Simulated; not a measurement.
# Cl4Na4, a composed functional: a self-consistent calculation at fixed positions

Program: an electronic-structure code (development build), plane waves with its own PAW datasets. The cell is a crystal's, with a point defect. It was generated, and needn't be a real material.

## Input

Lengths are in Å, energies in eV and positions fractional. Keys for the starting density, mixing and convergence are left out.

```yaml
crystal:
  lattice:
    - [-2.940002, 2.955068, 5.851002]
    - [2.939411, -2.943017, 5.84468]
    - [2.92772, 2.937056, 0.002865]
  atoms:
    - { symbol: Cl, position: [0.999276, 0.004493, 0.006211] }
    - { symbol: Na, position: [0.001268, 0.503824, 0.49073] }
    - { symbol: Na, position: [0.50107, 0.990319, 0.511597] }
    - { symbol: Na, position: [0.50487, 0.49341, 0.019625] }
    - { symbol: Na, position: [0.260207, 0.244865, 0.007764] }
    - { symbol: Cl, position: [0.245716, 0.746251, 0.502378] }
    - { symbol: Cl, position: [0.754844, 0.248719, 0.50652] }
    - { symbol: Cl, position: [0.75376, 0.742832, 0.001147] }
kpoints:
  mp_grid: { grid: [3, 3, 4], shift: [0.5, 0.5, 0.5] }
magnetization:
  spin_polarized: false
scf:
  occupations: { method: cold, width: 0.023 }
  lower_state_search: "off"
hamiltonian:
  pseudopotentials: { kind: paw }
  xc: { exchange: { rpw86: 0.17, b88: 0.83 }, correlation: pbesol }
total_charge: -1
basis:
  ecutwfc: 420
```

## Result

- Free energy: -10322.6106 eV per cell, -1290.3263 eV per atom (its zero depends on the PAW datasets)
- Energy extrapolated to zero smearing: -10322.6106 eV per cell
- Valence electrons: 65
- k-points at the start of the run: 18
- Spin: not polarised

Electrons near each atom are the smooth valence density's integral over a sphere (radii in Å: Cl 1.28, Na 1.40). The spheres may overlap, only waves up to 11 Å⁻¹ are summed, and the values aren't ionic charges.

| Atom | Electrons |
|---|---|
| Cl 1 | 6.23 |
| Na 2 | 8.23 |
| Na 3 | 8.22 |
| Na 4 | 8.24 |
| Na 5 | 8.32 |
| Cl 6 | 6.22 |
| Cl 7 | 6.22 |
| Cl 8 | 6.24 |

Long-wave Fourier components of the smooth valence density, as its integral over the cell times exp(-iG·r), in electrons:

| h k l | d, Å | Re | Im |
|---|---|---|---|
| 1 0 0 | 6.789 | -1.92 | -1.67 |
| 0 1 0 | 6.779 | -2.04 | -1.80 |
| 1 1 0 | 5.848 | -3.67 | 0.03 |
| 1 -1 0 | 4.164 | 0.14 | -0.90 |
| 0 0 1 | 4.147 | -0.07 | -1.11 |
| 1 0 1 | 3.544 | -3.50 | -2.55 |
| 0 1 -1 | 3.540 | -2.12 | -5.23 |
| 0 1 1 | 3.535 | -2.64 | -2.02 |
| 1 0 -1 | 3.534 | -2.70 | -2.16 |
| 2 1 0 | 3.533 | -1.44 | 3.25 |
| 1 2 0 | 3.529 | -2.75 | 0.83 |
| 2 0 0 | 3.394 | 5.52 | 0.44 |
| 0 2 0 | 3.389 | 5.43 | -0.32 |
| 1 1 1 | 3.385 | 5.63 | -0.52 |

This state isn't known to be the ground state.
